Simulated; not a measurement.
# PbVO3, r2SCAN: a self-consistent calculation at fixed positions

Program: an electronic-structure code (development build), plane waves with its own PAW datasets. The cell is strained, with displaced atoms. It was generated, and needn't be a real material.

## Input

Lengths are in Å, energies in eV and positions fractional. Keys for the starting density, mixing and convergence are left out.

```yaml
crystal:
  lattice:
    - [3.764137, 0.042165, -0.015688]
    - [0.042165, 3.811912, -0.000614]
    - [-0.019181, -0.00075, 4.900767]
  atoms:
    - { symbol: Pb, position: [0.00515, 0.023455, 0.001551] }
    - { symbol: V, position: [0.507473, 0.551293, 0.569286] }
    - { symbol: O, position: [0.495499, 0.491372, 0.200753] }
    - { symbol: O, position: [0.510047, 0.989818, 0.694763] }
    - { symbol: O, position: [0.025703, 0.507253, 0.708271] }
kpoints:
  mp_grid: { grid: [5, 5, 4], shift: [0.0, 0.0, 0.0] }
magnetization:
  spin_polarized: false
scf:
  occupations: { method: fermi_dirac }
  lower_state_search: "off"
hamiltonian:
  pseudopotentials: { kind: paw }
  xc: r2scan
basis:
  ecutwfc: 500
```

## Result

- Free energy: -16545.4642 eV per cell, -3309.0928 eV per atom (its zero depends on the PAW datasets)
- Energy extrapolated to zero smearing: -16545.3960 eV per cell
- Valence electrons: 45
- k-points at the start of the run: 51
- Spin: not polarised

Electrons near each atom are the smooth valence density's integral over a sphere (radii in Å: Pb 1.40, V 1.40, O 0.95). The spheres may overlap, only waves up to 11 Å⁻¹ are summed, and the values aren't ionic charges.

| Atom | Electrons |
|---|---|
| Pb 1 | 11.88 |
| V 2 | 13.06 |
| O 3 | 5.61 |
| O 4 | 5.75 |
| O 5 | 5.72 |

Long-wave Fourier components of the smooth valence density, as the integral over the cell of the density times exp(-iG·r), in electrons:

| h k l | d, Å | Re | Im |
|---|---|---|---|
| 0 0 1 | 4.901 | -0.56 | 9.45 |
| 0 1 0 | 3.811 | -4.96 | 1.96 |
| 1 0 0 | 3.763 | -5.35 | -0.51 |
| 0 1 -1 | 3.009 | 14.6 | -4.45 |
| 0 1 1 | 3.008 | 10.9 | -2.86 |
| 1 0 -1 | 2.997 | 13.7 | -1.36 |
| 1 0 1 | 2.973 | 14.0 | 0.30 |
| 1 1 0 | 2.708 | 9.49 | -2.74 |
| 1 -1 0 | 2.648 | 9.54 | 3.71 |
| 0 0 2 | 2.450 | 0.97 | -12.2 |
| 1 1 -1 | 2.376 | 2.59 | 9.16 |
| 1 1 1 | 2.364 | 3.72 | -6.86 |
| 1 -1 -1 | 2.336 | 4.67 | 6.48 |
| 1 -1 1 | 2.325 | 1.20 | -9.11 |

This state isn't known to be the ground state.
